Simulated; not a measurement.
# Cu2CaS2, PBE0: a self-consistent calculation at fixed positions

Program: an electronic-structure code (development build), plane waves with its own PAW datasets. The cell is strained, with displaced atoms. It was generated, and needn't be a real material.

## Input

Lengths are in Å, energies in eV and positions fractional. Keys for the starting density, mixing and convergence are left out.

```yaml
crystal:
  lattice:
    - [1.944228, 3.442866, -0.108043]
    - [-2.110101, 3.538633, -0.263881]
    - [0.258003, -0.355503, 6.700655]
  atoms:
    - { symbol: Cu, position: [0.319763, 0.326772, 0.406958], spin: 1.0 }
    - { symbol: Cu, position: [0.693214, 0.671713, 0.583653], spin: 1.0 }
    - { symbol: Ca, position: [0.003361, 0.94445, 0.025126] }
    - { symbol: S, position: [0.314128, 0.32466, 0.743654] }
    - { symbol: S, position: [0.694713, 0.66278, 0.262761] }
kpoints:
  mp_grid: { grid: [3, 3, 2], shift: [0, 0, 0] }
magnetization:
  spin_polarized: true
scf:
  occupations: { method: gaussian, width: 0.1806 }
hamiltonian:
  pseudopotentials: { kind: paw }
  xc: pbe0
basis:
  ecutwfc: 420
```

## Result

The hybrid ran on the mesh above. Its free energy and density were then corrected to a 5×5×3 mesh, by adding the change that a PBE run showed between the two meshes.

- Free energy: -16876.8742 eV per cell, -3375.3748 eV per atom (its zero depends on the PAW datasets)
- Valence electrons: 60
- k-points at the start of the run: 10
- Spin: collinear, with every site's spin moment under 0.01 μB

Electrons near each atom are the smooth valence density's integral over a sphere (radii in Å: Cu 1.40, Ca 1.40, S 1.32). The spheres may overlap, only waves up to 11 Å⁻¹ are summed, and the values aren't ionic charges.

| Atom | Electrons |
|---|---|
| Cu 1 | 18.66 |
| Cu 2 | 18.72 |
| Ca 3 | 8.40 |
| S 4 | 5.43 |
| S 5 | 5.55 |

Long-wave Fourier components of the smooth valence density, as its integral over the cell times exp(-iG·r), in electrons:

| h k l | d, Å | Re | Im |
|---|---|---|---|
| 0 0 1 | 6.659 | -22.6 | -2.17 |
| 0 1 0 | 3.559 | -12.0 | 1.97 |
| 1 1 0 | 3.474 | -17.9 | 2.68 |
| 1 0 0 | 3.433 | -8.08 | 0.42 |
| 0 0 2 | 3.329 | 13.1 | -0.84 |
| 0 1 -1 | 3.304 | 26.2 | 1.98 |
| 1 1 -1 | 3.219 | 14.0 | 2.64 |
| 1 0 1 | 3.065 | 6.18 | -1.20 |
| 1 0 -1 | 3.038 | 24.5 | -0.88 |
| 0 1 1 | 2.996 | 8.21 | 1.09 |
| 1 1 1 | 2.957 | 29.1 | 0.83 |
| 0 1 -2 | 2.587 | -21.1 | 4.71 |
| 1 1 -2 | 2.538 | 16.9 | 1.95 |
| 1 0 2 | 2.403 | 22.2 | -1.26 |

This state isn't known to be the ground state.
